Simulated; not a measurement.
# Ag4Sb4S8, PBE: a self-consistent calculation at fixed positions

Program: an electronic-structure code (development build), plane waves with its own PAW datasets. The cell matches entry 9009508 of the Crystallography Open Database, at 1.018 times its volume per atom. It carries a charge of -1 e.

## Input

Lengths are in Å, energies in eV and positions fractional. Keys for the starting density, mixing and convergence are left out.

```yaml
crystal:
  lattice:
    - [6.44923841, 2.21579417, 0.0]
    - [6.44923841, -2.21579417, 0.0]
    - [1.97672376, 0.0, -13.12156494]
  atoms:
    - { symbol: Ag, position: [0.0, 0.0, 0.0] }
    - { symbol: Ag, position: [0.9409, 0.0591, 0.5] }
    - { symbol: Ag, position: [0.47047, 0.53047, 0.75007] }
    - { symbol: Ag, position: [0.46953, 0.52953, 0.24993] }
    - { symbol: Sb, position: [0.18603, 0.32483, 0.6234] }
    - { symbol: Sb, position: [0.67517, 0.81397, 0.3766] }
    - { symbol: Sb, position: [0.74446, 0.74486, 0.87665] }
    - { symbol: Sb, position: [0.25514, 0.25554, 0.12335] }
    - { symbol: S, position: [0.45738, 0.82938, 0.55042] }
    - { symbol: S, position: [0.17062, 0.54262, 0.44958] }
    - { symbol: S, position: [0.47099, 0.24219, 0.94947] }
    - { symbol: S, position: [0.75781, 0.52901, 0.05053] }
    - { symbol: S, position: [0.25548, 0.96788, 0.83235] }
    - { symbol: S, position: [0.03212, 0.74452, 0.16765] }
    - { symbol: S, position: [0.67363, 0.10303, 0.66748] }
    - { symbol: S, position: [0.89697, 0.32637, 0.33252] }
kpoints:
  mp_grid: { grid: [4, 4, 2], shift: [0.0, 0.0, 0.0] }
magnetization:
  spin_polarized: true
scf:
  occupations: { method: fermi_dirac }
hamiltonian:
  pseudopotentials: { kind: paw }
  xc: pbe
total_charge: -1
basis:
  ecutwfc: 420
```

## Result

- Free energy: -63510.2220 eV per cell, -3969.3889 eV per atom (its zero depends on the PAW datasets)
- Energy extrapolated to zero smearing: -63510.1497 eV per cell
- Valence electrons: 185
- k-points at the start of the run: 14
- Spin: collinear, with every site's spin moment under 0.01 μB

Electrons near each atom are the smooth valence density's integral over a sphere (radii in Å: Ag 1.40, Sb 1.40, S 1.32). The spheres may overlap, only waves up to 11 Å⁻¹ are summed, and the values aren't ionic charges.

| Atom | Electrons |
|---|---|
| Ag 1 | 18.02 |
| Ag 2 | 18.03 |
| Ag 3 | 18.07 |
| Ag 4 | 18.07 |
| Sb 5 | 13.05 |
| Sb 6 | 13.05 |
| Sb 7 | 13.05 |
| Sb 8 | 13.05 |
| S 9 | 5.35 |
| S 10 | 5.35 |
| S 11 | 5.34 |
| S 12 | 5.34 |
| S 13 | 5.38 |
| S 14 | 5.38 |
| S 15 | 5.39 |
| S 16 | 5.39 |

Long-wave Fourier components of the smooth valence density, as the integral over the cell of the density times exp(-iG·r), in electrons:

| h k l | d, Å | Re | Im |
|---|---|---|---|
| 0 0 2 | 6.561 | 7.02 | 0.00 |
| 1 1 0 | 6.377 | 15.8 | 0.00 |
| 1 1 1 | 6.104 | 0.18 | 0.00 |
| 1 1 -1 | 5.427 | -0.17 | 0.00 |
| 1 1 2 | 4.957 | 2.42 | 0.00 |
| 0 0 3 | 4.374 | -0.03 | 0.00 |
| 1 1 -2 | 4.266 | -12.4 | 0.00 |
| 0 1 0 | 4.186 | -2.45 | 0.63 |
| 1 0 0 | 4.186 | -2.45 | -0.63 |
| 0 1 1 | 4.046 | 1.37 | 7.28 |
| 1 0 1 | 4.046 | 1.37 | -7.28 |
| 0 1 -1 | 3.933 | -0.34 | -0.68 |
| 1 0 -1 | 3.933 | -0.34 | 0.68 |
| 1 1 3 | 3.887 | -0.27 | 0.00 |

This state isn't known to be the ground state.
